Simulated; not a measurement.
# TeO3Ni, PBE: a self-consistent calculation at fixed positions

Program: an electronic-structure code (development build), plane waves with its own PAW datasets. The cell is a known structure type with other elements put in, then strained and with its atoms displaced. It was generated, and needn't be a real material.

## Input

Lengths are in Å, energies in eV and positions fractional. Keys for the starting density, mixing and convergence are left out.

```yaml
crystal:
  lattice:
    - [3.803569, 0.076843, -0.015426]
    - [0.076843, 3.934686, 0.115379]
    - [-0.015426, 0.115379, 3.846597]
  atoms:
    - { symbol: Te, position: [0.042307, 0.932726, 0.025435] }
    - { symbol: O, position: [0.531436, 0.504675, 0.063284] }
    - { symbol: O, position: [0.995408, 0.503075, 0.467751] }
    - { symbol: O, position: [0.536277, 0.023392, 0.499737] }
    - { symbol: Ni, position: [0.468836, 0.486949, 0.50584] }
kpoints:
  mp_grid: { grid: [5, 5, 5], shift: [0.5, 0.5, 0.0] }
magnetization:
  spin_polarized: false
scf:
  occupations: { method: fermi_dirac, width: 0.1295 }
  lower_state_search: "off"
hamiltonian:
  pseudopotentials: { kind: paw }
  xc: pbe
basis:
  ecutwfc: 420
```

## Result

- Free energy: -14515.5737 eV per cell, -2903.1147 eV per atom (its zero depends on the PAW datasets)
- Energy extrapolated to zero smearing: -14515.5058 eV per cell
- Valence electrons: 52
- k-points at the start of the run: 63
- Spin: not polarised

Electrons near each atom are the smooth valence density's integral over a sphere (radii in Å: Te 1.40, O 0.95, Ni 1.38). The spheres may overlap, only waves up to 11 Å⁻¹ are summed, and the values aren't ionic charges.

| Atom | Electrons |
|---|---|
| Te 1 | 13.61 |
| O 2 | 5.62 |
| O 3 | 5.61 |
| O 4 | 5.54 |
| Ni 5 | 18.97 |

Long-wave Fourier components of the smooth valence density, as the integral over the cell of the density times exp(-iG·r), in electrons:

| h k l | d, Å | Re | Im |
|---|---|---|---|
| 0 1 0 | 3.927 | -9.77 | 2.85 |
| 0 0 1 | 3.841 | -9.25 | -4.16 |
| 1 0 0 | 3.801 | -8.69 | -3.50 |
| 0 1 1 | 2.832 | 17.6 | 6.02 |
| 1 1 0 | 2.788 | 17.0 | 5.47 |
| 1 0 -1 | 2.715 | 16.8 | 1.02 |
| 1 0 1 | 2.689 | 16.8 | -0.98 |
| 1 -1 0 | 2.678 | 14.9 | -4.38 |
| 0 1 -1 | 2.668 | 15.7 | 4.30 |
| 1 1 1 | 2.295 | 5.41 | -5.43 |
| 1 -1 -1 | 2.248 | 4.85 | -5.24 |
| 1 1 -1 | 2.220 | 5.61 | -2.73 |
| 1 -1 1 | 2.150 | 2.57 | -7.01 |
| 0 2 0 | 1.964 | 22.6 | 4.94 |

This state isn't known to be the ground state. Spin polarisation was switched off, and a magnetic state may lie much lower.
